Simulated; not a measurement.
# O4Er2Rb2, r2SCAN: a self-consistent calculation at fixed positions

Program: an electronic-structure code (development build), plane waves with its own PAW datasets. The cell is strained, with displaced atoms. It was generated, and needn't be a real material.

## Input

Lengths are in Å, energies in eV and positions fractional. Keys for the starting density, mixing and convergence are left out.

```yaml
crystal:
  lattice:
    - [4.931606, 3.02764, 0.08087]
    - [-1.783299, 3.269141, -0.050016]
    - [-1.590918, 1.092533, 6.748662]
  atoms:
    - { symbol: O, position: [0.113931, 0.655433, 0.659155] }
    - { symbol: O, position: [0.623735, 0.166766, 0.67108] }
    - { symbol: O, position: [0.386601, 0.852126, 0.313913] }
    - { symbol: O, position: [0.873227, 0.299742, 0.322619] }
    - { symbol: Er, position: [0.237753, 0.22775, 0.499474] }
    - { symbol: Er, position: [0.742766, 0.783113, 0.51201] }
    - { symbol: Rb, position: [0.990507, 0.028968, 0.0021] }
    - { symbol: Rb, position: [0.497166, 0.530883, 0.997938] }
kpoints:
  mp_grid: { grid: [3, 5, 3], shift: [0.5, 0.5, 0.5] }
magnetization:
  spin_polarized: false
scf:
  occupations: { method: fermi_dirac }
  lower_state_search: standard
hamiltonian:
  pseudopotentials: { kind: paw }
  xc: r2scan
basis:
  ecutwfc: 500
```

## Result

- Free energy: -33033.9005 eV per cell, -4129.2376 eV per atom (its zero depends on the PAW datasets)
- Energy extrapolated to zero smearing: -33033.5430 eV per cell
- Valence electrons: 86
- k-points at the start of the run: 23
- Spin: not polarised

Electrons near each atom are the smooth valence density's integral over a sphere (radii in Å: O 0.95, Er 1.40, Rb 1.40). The spheres may overlap, only waves up to 11 Å⁻¹ are summed, and the values aren't ionic charges.

| Atom | Electrons |
|---|---|
| O 1 | 5.67 |
| O 2 | 5.67 |
| O 3 | 5.62 |
| O 4 | 5.64 |
| Er 5 | 19.96 |
| Er 6 | 20.05 |
| Rb 7 | 7.50 |
| Rb 8 | 7.50 |

Long-wave Fourier components of the smooth valence density, as its integral over the cell times exp(-iG·r), in electrons:

| h k l | d, Å | Re | Im |
|---|---|---|---|
| 0 0 1 | 6.783 | -35.5 | 0.80 |
| 1 0 0 | 5.743 | 0.47 | 0.95 |
| 1 0 -1 | 4.651 | 0.50 | -0.14 |
| 1 0 1 | 4.157 | -2.48 | 0.26 |
| 0 1 0 | 3.612 | 6.77 | -1.10 |
| 0 1 1 | 3.560 | -7.18 | -0.82 |
| 0 0 2 | 3.392 | 29.1 | -3.40 |
| 1 1 0 | 3.168 | -16.2 | -1.75 |
| 1 0 -2 | 3.077 | -0.55 | 0.08 |
| 1 1 1 | 3.047 | 19.1 | -3.27 |
| 1 -1 -1 | 3.005 | -16.7 | -2.07 |
| 1 -1 0 | 2.957 | 18.8 | 5.15 |
| 0 1 -1 | 2.913 | -3.68 | 1.87 |
| 2 0 0 | 2.871 | -18.7 | -2.84 |

This state isn't known to be the ground state.
